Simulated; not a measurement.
# Ba2Ge2Se2Cd2Te2, PBE: a self-consistent calculation at fixed positions

Program: an electronic-structure code (development build), plane waves with its own PAW datasets. The cell is a stack of two films. It was generated, and needn't be a real material.

## Input

Lengths are in Å, energies in eV and positions fractional. Keys for the starting density, mixing and convergence are left out.

```yaml
crystal:
  lattice:
    - [4.475226, -0.028353, -0.012301]
    - [2.213059, 3.89695, -0.023399]
    - [-0.04656, -0.075389, 16.706562]
  atoms:
    - { symbol: Ba, position: [0.366224, 0.108216, 0.471784] }
    - { symbol: Ba, position: [0.352995, 0.119597, 0.205518] }
    - { symbol: Ge, position: [0.658739, 0.468813, 0.079639] }
    - { symbol: Ge, position: [0.06129, 0.705636, 0.322029] }
    - { symbol: Se, position: [0.728643, 0.434028, 0.338799] }
    - { symbol: Se, position: [0.09181, 0.76547, 0.057113] }
    - { symbol: Cd, position: [0.495623, 0.414198, 0.631222] }
    - { symbol: Cd, position: [0.736711, 0.792623, 0.839908] }
    - { symbol: Te, position: [0.824829, 0.699849, 0.667769] }
    - { symbol: Te, position: [0.087657, 0.058905, 0.877096] }
kpoints:
  mp_grid: { grid: [5, 5, 1], shift: [0.0, 0.5, 0.5] }
magnetization:
  spin_polarized: false
scf:
  occupations: { method: fermi_dirac }
  lower_state_search: "off"
hamiltonian:
  pseudopotentials: { kind: paw }
  xc: pbe
basis:
  ecutwfc: 420
```

## Result

- Free energy: -61898.2833 eV per cell, -6189.8283 eV per atom (its zero depends on the PAW datasets)
- Energy extrapolated to zero smearing: -61898.1802 eV per cell
- Valence electrons: 152
- k-points at the start of the run: 13
- Spin: not polarised

Electrons near each atom are the smooth valence density's integral over a sphere (radii in Å: Ba 1.40, Ge 1.40, Se 1.40, Cd 1.40, Te 1.40). The spheres may overlap, only waves up to 11 Å⁻¹ are summed, and the values aren't ionic charges.

| Atom | Electrons |
|---|---|
| Ba 1 | 7.39 |
| Ba 2 | 7.43 |
| Ge 3 | 12.88 |
| Ge 4 | 13.00 |
| Se 5 | 15.12 |
| Se 6 | 15.04 |
| Cd 7 | 18.96 |
| Cd 8 | 18.92 |
| Te 9 | 14.29 |
| Te 10 | 14.28 |

Long-wave Fourier components of the smooth valence density, as its integral over the cell times exp(-iG·r), in electrons:

| h k l | d, Å | Re | Im |
|---|---|---|---|
| 0 0 1 | 16.706 | 6.40 | 6.81 |
| 0 0 2 | 8.353 | -12.2 | 1.79 |
| 0 0 3 | 5.569 | 23.0 | 0.24 |
| 0 0 4 | 4.176 | -50.5 | -34.4 |
| 0 1 0 | 3.911 | -18.7 | 23.0 |
| 1 0 0 | 3.905 | 4.85 | 22.0 |
| 1 1 0 | 3.863 | 6.87 | 4.38 |
| 0 1 -1 | 3.815 | 25.1 | 3.91 |
| 1 0 -1 | 3.803 | 30.5 | 5.09 |
| 1 0 1 | 3.803 | 4.70 | -7.64 |
| 0 1 1 | 3.800 | 8.42 | 25.9 |
| 1 1 -1 | 3.772 | 10.8 | 7.71 |
| 1 1 1 | 3.756 | 2.57 | -23.2 |
| 0 1 -2 | 3.554 | 9.70 | -31.6 |

This state isn't known to be the ground state.
